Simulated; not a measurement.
# TlCs2, PBE: a self-consistent calculation at fixed positions

Program: an electronic-structure code (development build), plane waves with its own PAW datasets. The system is an isolated atom, molecule or cluster in a periodic box.

## Input

Lengths are in Å, energies in eV and positions fractional. Keys for the starting density, mixing and convergence are left out.

```yaml
crystal:
  lattice:
    - [15.923698, 0.0, 0.0]
    - [0.0, 15.923698, 0.0]
    - [0.0, 0.0, 15.923698]
  atoms:
    - { symbol: Tl, position: [0.5, 0.5, 0.5] }
    - { symbol: Cs, position: [0.645718863, 0.645718863, 0.645718863] }
    - { symbol: Cs, position: [0.354281137, 0.645718863, 0.645718863] }
kpoints:
  mp_grid: { grid: [1, 1, 1], shift: [0.0, 0.0, 0.0] }
magnetization:
  spin_polarized: true
scf:
  occupations: { method: gaussian, width: 0.0876 }
hamiltonian:
  pseudopotentials: { kind: paw }
  xc: pbe
basis:
  ecutwfc: 420
```

## Result

- Free energy: -22783.6088 eV per cell, -7594.5363 eV per atom (its zero depends on the PAW datasets)
- Energy extrapolated to zero smearing: -22783.6072 eV per cell
- Valence electrons: 31
- k-points at the start of the run: 1
- Spin: collinear
- Total spin moment of the cell: about 1.0 μB

Electrons near each atom are the smooth valence density's integral over a sphere (radii in Å: Tl 1.40, Cs 1.40). The spheres may overlap, only waves up to 11 Å⁻¹ are summed, and the values aren't ionic charges. The spin moments are the program's own, from other spheres that don't overlap.

| Atom | Electrons | Spin moment, μB |
|---|---|---|
| Tl 1 | 11.17 | 0.48 |
| Cs 2 | 6.66 | 0.03 |
| Cs 3 | 6.66 | 0.03 |

Long-wave Fourier components of the smooth valence density, as its integral over the cell times exp(-iG·r), in electrons:

| h k l | d, Å | Re | Im |
|---|---|---|---|
| 0 0 1 | 15.924 | -23.2 | 13.4 |
| 0 1 0 | 15.924 | -23.2 | 13.4 |
| 1 0 0 | 15.924 | -23.3 | 0.00 |
| 0 1 1 | 11.260 | 8.31 | -15.5 |
| 0 1 -1 | 11.260 | 28.7 | 0.00 |
| 1 0 1 | 11.260 | 18.5 | -7.88 |
| 1 0 -1 | 11.260 | 18.5 | 7.88 |
| 1 1 0 | 11.260 | 18.5 | -7.88 |
| 1 -1 0 | 11.260 | 18.5 | 7.88 |
| 1 1 1 | 9.194 | -9.65 | 9.16 |
| 1 1 -1 | 9.194 | -21.7 | 0.00 |
| 1 -1 1 | 9.194 | -21.7 | 0.00 |
| 1 -1 -1 | 9.194 | -9.65 | -9.16 |
| 0 0 2 | 7.962 | 8.07 | -14.2 |

This state isn't known to be the ground state.
